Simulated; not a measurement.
# Cr2O2Br2, r2SCAN: a self-consistent calculation at fixed positions

Program: an electronic-structure code (development build), plane waves with its own PAW datasets. The cell is strained, with displaced atoms. It was generated, and needn't be a real material.

## Input

Lengths are in Å, energies in eV and positions fractional. Keys for the starting density, mixing and convergence are left out.

```yaml
crystal:
  lattice:
    - [3.737282, 0.013479, 0.027999]
    - [0.011277, 3.120218, -0.017775]
    - [0.060593, -0.045977, 8.072519]
  atoms:
    - { symbol: Cr, position: [0.215152, 0.219855, 0.116585] }
    - { symbol: Cr, position: [0.639817, 0.733552, 0.879754] }
    - { symbol: O, position: [0.222087, 0.771576, 0.947152] }
    - { symbol: O, position: [0.722965, 0.191644, 0.045606] }
    - { symbol: Br, position: [0.230052, 0.713127, 0.315869] }
    - { symbol: Br, position: [0.730884, 0.279483, 0.691676] }
kpoints:
  mp_grid: { grid: [5, 6, 3], shift: [0.0, 0.0, 0.0] }
magnetization:
  spin_polarized: false
scf:
  occupations: { method: fermi_dirac }
  lower_state_search: "off"
hamiltonian:
  pseudopotentials: { kind: paw }
  xc: r2scan
basis:
  ecutwfc: 500
```

## Result

- Free energy: -13487.6844 eV per cell, -2247.9474 eV per atom (its zero depends on the PAW datasets)
- Energy extrapolated to zero smearing: -13487.5708 eV per cell
- Valence electrons: 54
- k-points at the start of the run: 46
- Spin: not polarised

Electrons near each atom are the smooth valence density's integral over a sphere (radii in Å: Cr 1.40, O 0.95, Br 1.40). The spheres may overlap, only waves up to 11 Å⁻¹ are summed, and the values aren't ionic charges.

| Atom | Electrons |
|---|---|
| Cr 1 | 14.26 |
| Cr 2 | 14.95 |
| O 3 | 5.87 |
| O 4 | 5.76 |
| Br 5 | 6.39 |
| Br 6 | 6.49 |

Long-wave Fourier components of the smooth valence density, as its integral over the cell times exp(-iG·r), in electrons:

| h k l | d, Å | Re | Im |
|---|---|---|---|
| 0 0 1 | 8.071 | 25.5 | 0.55 |
| 0 0 2 | 4.036 | 3.93 | 0.69 |
| 1 0 0 | 3.737 | -4.44 | -2.12 |
| 1 0 1 | 3.411 | -18.5 | -7.63 |
| 1 0 -1 | 3.372 | 12.3 | 4.78 |
| 0 1 0 | 3.120 | 1.80 | 0.35 |
| 0 1 -1 | 2.921 | 13.0 | 1.96 |
| 0 1 1 | 2.899 | -6.82 | -1.95 |
| 1 0 2 | 2.763 | -7.37 | -6.72 |
| 1 0 -2 | 2.722 | 7.18 | 5.85 |
| 0 0 3 | 2.691 | -1.64 | -0.36 |
| 0 1 -2 | 2.482 | 25.1 | 2.63 |
| 0 1 2 | 2.455 | -20.3 | -3.09 |
| 1 1 0 | 2.404 | -2.54 | -6.34 |

This state isn't known to be the ground state.
